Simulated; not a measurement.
# Be4Li4P4F10Si10, PBE: a self-consistent calculation at fixed positions

Program: an electronic-structure code (development build), plane waves with its own PAW datasets. The cell is a stack of two films. It was generated, and needn't be a real material.

## Input

Lengths are in Å, energies in eV and positions fractional. Keys for the starting density, mixing and convergence are left out.

```yaml
crystal:
  lattice:
    - [5.711493, -0.006075, -0.005505]
    - [-0.003929, 3.656012, 0.012804]
    - [-0.022639, 0.081404, 23.372393]
  atoms:
    - { symbol: Be, position: [0.935127, 0.151126, 0.045986] }
    - { symbol: Be, position: [0.941772, 0.094027, 0.215329] }
    - { symbol: Be, position: [0.946788, 0.614186, 0.11952] }
    - { symbol: Be, position: [0.936836, 0.620148, 0.305641] }
    - { symbol: Li, position: [0.605024, 0.618238, 0.039301] }
    - { symbol: Li, position: [0.619154, 0.598175, 0.216145] }
    - { symbol: Li, position: [0.273027, 0.117353, 0.131836] }
    - { symbol: Li, position: [0.22004, 0.089138, 0.298913] }
    - { symbol: P, position: [0.138989, 0.600106, 0.036365] }
    - { symbol: P, position: [0.129175, 0.599557, 0.21579] }
    - { symbol: P, position: [0.70813, 0.106786, 0.133902] }
    - { symbol: P, position: [0.695296, 0.139855, 0.309847] }
    - { symbol: F, position: [0.860955, 0.385442, 0.427185] }
    - { symbol: F, position: [0.867869, 0.866658, 0.551536] }
    - { symbol: F, position: [0.870863, 0.339892, 0.665255] }
    - { symbol: F, position: [0.856877, 0.894343, 0.796933] }
    - { symbol: F, position: [0.843279, 0.4135, 0.92083] }
    - { symbol: F, position: [0.333919, 0.332233, 0.426392] }
    - { symbol: F, position: [0.377598, 0.86551, 0.543386] }
    - { symbol: F, position: [0.353383, 0.365166, 0.674757] }
    - { symbol: F, position: [0.343464, 0.848114, 0.786885] }
    - { symbol: F, position: [0.350478, 0.390625, 0.92355] }
    - { symbol: Si, position: [0.095194, 0.857847, 0.376287] }
    - { symbol: Si, position: [0.08683, 0.347419, 0.499527] }
    - { symbol: Si, position: [0.116023, 0.897096, 0.622891] }
    - { symbol: Si, position: [0.129798, 0.403276, 0.750344] }
    - { symbol: Si, position: [0.104512, 0.814832, 0.882657] }
    - { symbol: Si, position: [0.619228, 0.813252, 0.469166] }
    - { symbol: Si, position: [0.614193, 0.360619, 0.587197] }
    - { symbol: Si, position: [0.590912, 0.897051, 0.71282] }
    - { symbol: Si, position: [0.597942, 0.362261, 0.835844] }
    - { symbol: Si, position: [0.592431, 0.900488, 0.959016] }
kpoints:
  mp_grid: { grid: [3, 5, 1], shift: [0.0, 0.0, 0.5] }
magnetization:
  spin_polarized: false
scf:
  occupations: { method: fermi_dirac, width: 0.0515 }
  lower_state_search: "off"
hamiltonian:
  pseudopotentials: { kind: paw }
  xc: pbe
basis:
  ecutwfc: 420
```

## Result

- Free energy: -18635.5342 eV per cell, -582.3604 eV per atom (its zero depends on the PAW datasets)
- Energy extrapolated to zero smearing: -18635.4767 eV per cell
- Valence electrons: 150
- k-points at the start of the run: 8
- Spin: not polarised

Electrons near each atom are the smooth valence density's integral over a sphere (radii in Å: Be 1.31, Li 1.40, P 1.39, F 0.96, Si 1.40). The spheres may overlap, only waves up to 11 Å⁻¹ are summed, and the values aren't ionic charges.

| Atom | Electrons |
|---|---|
| Be 1 | 1.98 |
| Be 2 | 2.15 |
| Be 3 | 1.98 |
| Be 4 | 2.16 |
| Li 5 | 2.93 |
| Li 6 | 2.66 |
| Li 7 | 2.68 |
| Li 8 | 3.03 |
| P 9 | 4.53 |
| P 10 | 4.68 |
| P 11 | 4.57 |
| P 12 | 4.32 |
| F 13 | 6.64 |
| F 14 | 6.65 |
| F 15 | 6.63 |
| F 16 | 6.62 |
| F 17 | 6.61 |
| F 18 | 6.61 |
| F 19 | 6.64 |
| F 20 | 6.65 |
| F 21 | 6.65 |
| F 22 | 6.62 |
| Si 23 | 2.94 |
| Si 24 | 2.69 |
| Si 25 | 2.64 |
| Si 26 | 2.67 |
| Si 27 | 2.55 |
| Si 28 | 2.59 |
| Si 29 | 2.62 |
| Si 30 | 2.62 |
| Si 31 | 2.55 |
| Si 32 | 2.71 |

Long-wave Fourier components of the smooth valence density, as its integral over the cell times exp(-iG·r), in electrons:

| h k l | d, Å | Re | Im |
|---|---|---|---|
| 0 0 1 | 23.372 | -10.5 | 17.6 |
| 0 0 2 | 11.686 | 3.82 | 3.54 |
| 0 0 3 | 7.791 | -5.64 | 1.07 |
| 0 0 4 | 5.843 | -0.48 | 8.40 |
| 1 0 0 | 5.712 | 5.56 | 0.81 |
| 1 0 -1 | 5.551 | -3.25 | 5.86 |
| 1 0 1 | 5.546 | 0.13 | -3.41 |
| 1 0 -2 | 5.135 | -2.51 | 1.11 |
| 1 0 2 | 5.128 | -0.70 | 1.55 |
| 0 0 5 | 4.674 | -0.11 | 2.39 |
| 1 0 -3 | 4.611 | 4.14 | -0.95 |
| 1 0 3 | 4.602 | -2.94 | -1.80 |
| 1 0 -4 | 4.088 | -6.04 | -1.43 |
| 1 0 4 | 4.080 | -0.79 | -4.91 |

This state isn't known to be the ground state.
